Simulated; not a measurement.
# Rh3In3Tm3, a composed functional: a self-consistent calculation at fixed positions

Program: an electronic-structure code (development build), plane waves with its own PAW datasets. The cell is a slab in vacuum. It was generated, and needn't be a real material.

## Input

Lengths are in Å, energies in eV and positions fractional. Keys for the starting density, mixing and convergence are left out.

```yaml
crystal:
  lattice:
    - [7.340036, 0.0, 0.0]
    - [-0.010736, -3.76095, 0.0]
    - [0.0, 0.0, 17.018225]
  atoms:
    - { symbol: Rh, position: [0.054538, 0.505873, 0.04699] }
    - { symbol: In, position: [0.934884, 0.014033, 0.146656] }
    - { symbol: In, position: [0.316965, 0.999395, 0.046978] }
    - { symbol: In, position: [0.454021, 0.027458, 0.327373] }
    - { symbol: Tm, position: [0.770634, 0.524786, 0.273246] }
    - { symbol: Tm, position: [0.654941, 0.484389, 0.047018] }
    - { symbol: Tm, position: [0.271931, 0.518243, 0.204098] }
    - { symbol: Rh, position: [0.563634, 0.004901, 0.175726] }
    - { symbol: Rh, position: [0.062579, 0.003723, 0.296588] }
kpoints:
  mp_grid: { grid: [3, 5, 1], shift: [0.5, 0.0, 0.0] }
magnetization:
  spin_polarized: false
scf:
  occupations: { method: fermi_dirac }
  lower_state_search: "off"
hamiltonian:
  pseudopotentials: { kind: paw }
  xc: { exchange: slater, correlation: vwn5 }
basis:
  ecutwfc: 420
```

## Result

- Free energy: -73260.2766 eV per cell, -8140.0307 eV per atom (its zero depends on the PAW datasets)
- Energy extrapolated to zero smearing: -73259.6655 eV per cell
- Valence electrons: 159
- k-points at the start of the run: 8
- Spin: not polarised

Electrons near each atom are the smooth valence density's integral over a sphere (radii in Å: Rh 1.40, In 1.40, Tm 1.40). The spheres may overlap, only waves up to 11 Å⁻¹ are summed, and the values aren't ionic charges.

| Atom | Electrons |
|---|---|
| Rh 1 | 16.22 |
| In 2 | 11.72 |
| In 3 | 11.61 |
| In 4 | 11.54 |
| Tm 5 | 20.98 |
| Tm 6 | 20.92 |
| Tm 7 | 21.00 |
| Rh 8 | 16.33 |
| Rh 9 | 16.15 |

Long-wave Fourier components of the smooth valence density, as the integral over the cell of the density times exp(-iG·r), in electrons:

| h k l | d, Å | Re | Im |
|---|---|---|---|
| 0 0 1 | 17.018 | 57.4 | -112 |
| 0 0 2 | 8.509 | -30.6 | -39.0 |
| 1 0 0 | 7.340 | -2.43 | 2.87 |
| 1 0 1 | 6.740 | -0.39 | 2.30 |
| 1 0 -1 | 6.740 | -3.61 | 0.27 |
| 0 0 3 | 5.673 | 19.5 | 4.99 |
| 1 0 2 | 5.558 | -2.74 | 4.50 |
| 1 0 -2 | 5.558 | -0.76 | -2.83 |
| 1 0 3 | 4.489 | 7.26 | 11.0 |
| 1 0 -3 | 4.489 | 5.26 | 4.00 |
| 0 0 4 | 4.255 | 28.4 | -35.4 |
| 0 1 0 | 3.761 | -13.2 | 0.52 |
| 1 0 4 | 3.681 | 18.7 | -8.30 |
| 1 0 -4 | 3.681 | -10.1 | 14.2 |

This state isn't known to be the ground state. Spin polarisation was switched off, and a magnetic state may lie much lower.
